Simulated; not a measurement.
# P6PdRb2, PBE: a self-consistent calculation at fixed positions

Program: an electronic-structure code (development build), plane waves with its own PAW datasets. The cell is a known structure type with other elements put in, at an estimated volume. It was generated, and needn't be a real material.

## Input

Lengths are in Å, energies in eV and positions fractional. Keys for the starting density, mixing and convergence are left out.

```yaml
crystal:
  lattice:
    - [0.0, 4.795334, 4.795334]
    - [4.795334, 0.0, 4.795334]
    - [4.795334, 4.795334, 0.0]
  atoms:
    - { symbol: P, position: [0.79, 0.21, 0.21] }
    - { symbol: P, position: [0.21, 0.79, 0.21] }
    - { symbol: P, position: [0.21, 0.79, 0.79] }
    - { symbol: P, position: [0.79, 0.21, 0.79] }
    - { symbol: P, position: [0.21, 0.21, 0.79] }
    - { symbol: P, position: [0.79, 0.79, 0.21] }
    - { symbol: Pd, position: [0.0, 0.0, 0.0] }
    - { symbol: Rb, position: [0.25, 0.25, 0.25] }
    - { symbol: Rb, position: [0.75, 0.75, 0.75] }
kpoints:
  mp_grid: { grid: [3, 3, 3], shift: [0.0, 0.0, 0.0] }
magnetization:
  spin_polarized: false
scf:
  occupations: { method: fermi_dirac }
  lower_state_search: "off"
hamiltonian:
  pseudopotentials: { kind: paw }
  xc: pbe
basis:
  ecutwfc: 420
```

## Result

- Free energy: -18029.4042 eV per cell, -2003.2671 eV per atom (its zero depends on the PAW datasets)
- Energy extrapolated to zero smearing: -18029.3218 eV per cell
- Valence electrons: 66
- k-points at the start of the run: 4
- Spin: not polarised

Electrons near each atom are the smooth valence density's integral over a sphere (radii in Å: P 1.39, Pd 1.40, Rb 1.40). The spheres may overlap, only waves up to 11 Å⁻¹ are summed, and the values aren't ionic charges.

| Atom | Electrons |
|---|---|
| P 1 | 4.77 |
| P 2 | 4.77 |
| P 3 | 4.77 |
| P 4 | 4.77 |
| P 5 | 4.77 |
| P 6 | 4.77 |
| Pd 7 | 19.66 |
| Rb 8 | 7.50 |
| Rb 9 | 7.50 |

Long-wave Fourier components of the smooth valence density, as its integral over the cell times exp(-iG·r), in electrons:

| h k l | d, Å | Re | Im |
|---|---|---|---|
| 0 0 1 | 5.537 | 21.0 | 0.00 |
| 0 1 0 | 5.537 | 21.0 | 0.00 |
| 1 0 0 | 5.537 | 21.0 | 0.00 |
| 1 1 1 | 5.537 | 21.0 | 0.00 |
| 0 1 1 | 4.795 | 9.56 | 0.00 |
| 1 0 1 | 4.795 | 9.56 | 0.00 |
| 1 1 0 | 4.795 | 9.56 | 0.00 |
| 0 1 -1 | 3.391 | 18.8 | 0.00 |
| 1 0 -1 | 3.391 | 18.8 | 0.00 |
| 1 1 2 | 3.391 | 18.8 | 0.00 |
| 1 -1 0 | 3.391 | 18.8 | 0.00 |
| 1 2 1 | 3.391 | 18.8 | 0.00 |
| 2 1 1 | 3.391 | 18.8 | 0.00 |
| 0 1 2 | 2.892 | 10.6 | 0.00 |

This state isn't known to be the ground state.
